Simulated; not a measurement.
# Tl3U, PBE: a self-consistent calculation at fixed positions

Program: an electronic-structure code (development build), plane waves with its own PAW datasets. The cell matches entry 1540128 of the Crystallography Open Database, at 1.038 times its volume per atom.

## Input

Lengths are in Å, energies in eV and positions fractional. Keys for the starting density, mixing and convergence are left out.

```yaml
crystal:
  lattice:
    - [4.73265, 0.0, 0.0]
    - [0.0, 4.73265, 0.0]
    - [0.0, 0.0, 4.73265]
  atoms:
    - { symbol: Tl, position: [0.0, 0.5, 0.5] }
    - { symbol: Tl, position: [0.5, 0.0, 0.5] }
    - { symbol: Tl, position: [0.5, 0.5, 0.0] }
    - { symbol: U, position: [0.0, 0.0, 0.0] }
kpoints:
  mp_grid: { grid: [4, 4, 4], shift: [0.0, 0.0, 0.0] }
magnetization:
  spin_polarized: false
scf:
  occupations: { method: tetrahedron }
  lower_state_search: "off"
hamiltonian:
  pseudopotentials: { kind: paw }
  xc: pbe
basis:
  ecutwfc: 420
```

## Result

- Free energy: -48421.5906 eV per cell, -12105.3976 eV per atom (its zero depends on the PAW datasets)
- Valence electrons: 53
- k-points at the start of the run: 10
- Spin: not polarised

Electrons near each atom are the smooth valence density's integral over a sphere (radii in Å: Tl 1.40, U 1.40). The spheres may overlap, only waves up to 11 Å⁻¹ are summed, and the values aren't ionic charges.

| Atom | Electrons |
|---|---|
| Tl 1 | 11.36 |
| Tl 2 | 11.36 |
| Tl 3 | 11.36 |
| U 4 | 10.79 |

Long-wave Fourier components of the smooth valence density, as the integral over the cell of the density times exp(-iG·r), in electrons:

| h k l | d, Å | Re | Im |
|---|---|---|---|
| 0 0 1 | 4.733 | -0.56 | 0.00 |
| 0 1 0 | 4.733 | -0.56 | 0.00 |
| 1 0 0 | 4.733 | -0.56 | 0.00 |
| 0 1 1 | 3.346 | -1.42 | 0.00 |
| 0 1 -1 | 3.346 | -1.42 | 0.00 |
| 1 0 1 | 3.346 | -1.42 | 0.00 |
| 1 0 -1 | 3.346 | -1.42 | 0.00 |
| 1 1 0 | 3.346 | -1.42 | 0.00 |
| 1 -1 0 | 3.346 | -1.42 | 0.00 |
| 1 1 1 | 2.732 | 23.1 | 0.00 |
| 1 1 -1 | 2.732 | 23.1 | 0.00 |
| 1 -1 1 | 2.732 | 23.1 | 0.00 |
| 1 -1 -1 | 2.732 | 23.1 | 0.00 |
| 0 0 2 | 2.366 | 18.6 | 0.00 |

This state isn't known to be the ground state.
